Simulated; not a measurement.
# Ru3Nb3, a composed functional: a self-consistent calculation at fixed positions

Program: an electronic-structure code (development build), plane waves with its own PAW datasets. The cell is a slab in vacuum. It was generated, and needn't be a real material.

## Input

Lengths are in Å, energies in eV and positions fractional. Keys for the starting density, mixing and convergence are left out.

```yaml
crystal:
  lattice:
    - [4.50163, 0.0, 0.0]
    - [-0.01819, 3.129375, 0.0]
    - [0.0, 0.0, 21.54992425]
  atoms:
    - { symbol: Ru, position: [0.222887, 0.49548, 0.39443294] }
    - { symbol: Ru, position: [0.735959, 0.518433, 0.49826395] }
    - { symbol: Ru, position: [0.2218, 0.507504, 0.60556706] }
    - { symbol: Nb, position: [0.745015, 0.998256, 0.39651218] }
    - { symbol: Nb, position: [0.204313, 0.016198, 0.49480778] }
    - { symbol: Nb, position: [0.73116, 0.026261, 0.59786023] }
kpoints:
  mp_grid: { grid: [4, 6, 1], shift: [0.5, 0.0, 0.0] }
magnetization:
  spin_polarized: false
scf:
  occupations: { method: fermi_dirac }
  lower_state_search: "off"
hamiltonian:
  pseudopotentials: { kind: paw }
  xc:
    exchange: { pbe: { weight: 1.0, kappa: 0.694, mu: 0.2457 } }
    correlation: lyp
efield:
  axis: 3
  dipole_correction: true
basis:
  ecutwfc: 420
```

## Result

- Free energy: -31366.4807 eV per cell, -5227.7468 eV per atom (its zero depends on the PAW datasets)
- Energy extrapolated to zero smearing: -31366.3772 eV per cell
- Valence electrons: 87
- k-points at the start of the run: 12
- Spin: not polarised

Electrons near each atom are the smooth valence density's integral over a sphere (radii in Å: Ru 1.40, Nb 1.40). The spheres may overlap, only waves up to 11 Å⁻¹ are summed, and the values aren't ionic charges.

| Atom | Electrons |
|---|---|
| Ru 1 | 15.22 |
| Ru 2 | 15.46 |
| Ru 3 | 15.10 |
| Nb 4 | 11.37 |
| Nb 5 | 11.52 |
| Nb 6 | 11.36 |

Long-wave Fourier components of the smooth valence density, as its integral over the cell times exp(-iG·r), in electrons:

| h k l | d, Å | Re | Im |
|---|---|---|---|
| 0 0 1 | 21.550 | -74.2 | -0.95 |
| 0 0 2 | 10.775 | 42.3 | 1.39 |
| 0 0 3 | 7.183 | -6.80 | -1.21 |
| 0 0 4 | 5.388 | -16.9 | 0.75 |
| 1 0 0 | 4.502 | 4.60 | -2.69 |
| 1 0 1 | 4.406 | -3.75 | 0.51 |
| 1 0 -1 | 4.406 | -4.01 | 1.48 |
| 0 0 5 | 4.310 | 21.3 | -0.55 |
| 1 0 2 | 4.154 | 2.16 | 3.95 |
| 1 0 -2 | 4.154 | 2.04 | 2.35 |
| 1 0 3 | 3.814 | -0.76 | -8.30 |
| 1 0 -3 | 3.814 | 0.52 | -6.58 |
| 0 0 6 | 3.592 | -8.95 | 0.93 |
| 1 0 4 | 3.454 | 0.21 | 10.3 |

This state isn't known to be the ground state.
